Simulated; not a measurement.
# BrS, a composed functional: a self-consistent calculation at fixed positions

Program: an electronic-structure code (development build), plane waves with its own PAW datasets. The cell is a known structure type with other elements put in, at an estimated volume. It was generated, and needn't be a real material.

## Input

Lengths are in Å, energies in eV and positions fractional. Keys for the starting density, mixing and convergence are left out.

```yaml
crystal:
  lattice:
    - [0.0, 2.92898, 2.92898]
    - [2.92898, 0.0, 2.92898]
    - [2.92898, 2.92898, 0.0]
  atoms:
    - { symbol: Br, position: [0.0, 0.0, 0.0] }
    - { symbol: S, position: [0.25, 0.25, 0.25] }
kpoints:
  mp_grid: { grid: [3, 3, 3], shift: [0, 0, 0] }
magnetization:
  spin_polarized: false
scf:
  occupations: { method: fermi_dirac }
hamiltonian:
  pseudopotentials: { kind: paw }
  xc: { preset: r2scan0, exx: 0.231 }
basis:
  ecutwfc: 500
```

## Result

The hybrid ran on the mesh above. Its free energy and density were then corrected to a 5×5×5 mesh, by adding the change that an r2SCAN run showed between the two meshes.

- Free energy: -3694.4022 eV per cell, -1847.2011 eV per atom (its zero depends on the PAW datasets)
- Valence electrons: 13
- k-points at the start of the run: 4
- Spin: not polarised

Electrons near each atom are the smooth valence density's integral over a sphere (radii in Å: Br 1.40, S 1.32). The spheres may overlap, only waves up to 11 Å⁻¹ are summed, and the values aren't ionic charges.

| Atom | Electrons |
|---|---|
| Br 1 | 6.02 |
| S 2 | 5.11 |

Long-wave Fourier components of the smooth valence density, as its integral over the cell times exp(-iG·r), in electrons:

| h k l | d, Å | Re | Im |
|---|---|---|---|
| 0 0 1 | 3.382 | 3.33 | -3.03 |
| 0 1 0 | 3.382 | 3.33 | -3.03 |
| 1 0 0 | 3.382 | 3.33 | -3.03 |
| 1 1 1 | 3.382 | 3.33 | 3.03 |
| 0 1 1 | 2.929 | 0.21 | 0.00 |
| 1 0 1 | 2.929 | 0.21 | 0.00 |
| 1 1 0 | 2.929 | 0.21 | 0.00 |
| 0 1 -1 | 2.071 | 1.83 | 0.00 |
| 1 0 -1 | 2.071 | 1.83 | 0.00 |
| 1 1 2 | 2.071 | 1.83 | 0.00 |
| 1 2 1 | 2.071 | 1.83 | 0.00 |
| 1 -1 0 | 2.071 | 1.83 | 0.00 |
| 2 1 1 | 2.071 | 1.83 | 0.00 |
| 0 1 2 | 1.766 | 0.29 | 0.37 |

This state isn't known to be the ground state.
